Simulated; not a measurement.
# Li3BrO, r2SCAN: a self-consistent calculation at fixed positions

Program: an electronic-structure code (development build), plane waves with its own PAW datasets. The cell is a slab in vacuum. It was generated, and needn't be a real material.

## Input

Lengths are in Å, energies in eV and positions fractional. Keys for the starting density, mixing and convergence are left out.

```yaml
crystal:
  lattice:
    - [4.049269, 0.0, 0.0]
    - [0.080164, 4.071362, 0.0]
    - [0.0, 0.0, 16.012542]
  atoms:
    - { symbol: Li, position: [0.976054, 0.030085, 0.208403] }
    - { symbol: Li, position: [0.498722, 0.991318, 0.073948] }
    - { symbol: Li, position: [0.965059, 0.460082, 0.062479] }
    - { symbol: Br, position: [0.463485, 0.547747, 0.185746] }
    - { symbol: O, position: [0.022882, 0.991314, 0.060052] }
kpoints:
  mp_grid: { grid: [5, 5, 1], shift: [0.0, 0.5, 0.0] }
magnetization:
  spin_polarized: false
scf:
  occupations: { method: cold, width: 0.0323 }
  lower_state_search: "off"
hamiltonian:
  pseudopotentials: { kind: paw }
  xc: r2scan
basis:
  ecutwfc: 500
```

## Result

- Free energy: -3981.6865 eV per cell, -796.3373 eV per atom (its zero depends on the PAW datasets)
- Energy extrapolated to zero smearing: -3981.6865 eV per cell
- Valence electrons: 22
- k-points at the start of the run: 13
- Spin: not polarised

Electrons near each atom are the smooth valence density's integral over a sphere (radii in Å: Li 1.40, Br 1.40, O 0.95). The spheres may overlap, only waves up to 11 Å⁻¹ are summed, and the values aren't ionic charges.

| Atom | Electrons |
|---|---|
| Li 1 | 2.38 |
| Li 2 | 3.01 |
| Li 3 | 2.93 |
| Br 4 | 6.14 |
| O 5 | 5.60 |

Long-wave Fourier components of the smooth valence density, as its integral over the cell times exp(-iG·r), in electrons:

| h k l | d, Å | Re | Im |
|---|---|---|---|
| 0 0 1 | 16.012 | 14.4 | -13.6 |
| 0 0 2 | 8.006 | 1.29 | -14.0 |
| 0 0 3 | 5.338 | -2.99 | -6.27 |
| 0 1 0 | 4.071 | 3.39 | 0.83 |
| 1 0 0 | 4.048 | 3.14 | -1.06 |
| 0 0 4 | 4.003 | 0.47 | -3.34 |
| 0 1 1 | 3.946 | 4.85 | 0.03 |
| 0 1 -1 | 3.946 | 3.31 | 0.55 |
| 1 0 1 | 3.925 | 3.28 | -0.52 |
| 1 0 -1 | 3.925 | 4.72 | -0.74 |
| 0 1 2 | 3.629 | 5.24 | -2.74 |
| 0 1 -2 | 3.629 | 4.11 | 1.58 |
| 1 0 2 | 3.613 | 4.30 | -1.54 |
| 1 0 -2 | 3.613 | 5.69 | 1.74 |

This state isn't known to be the ground state.
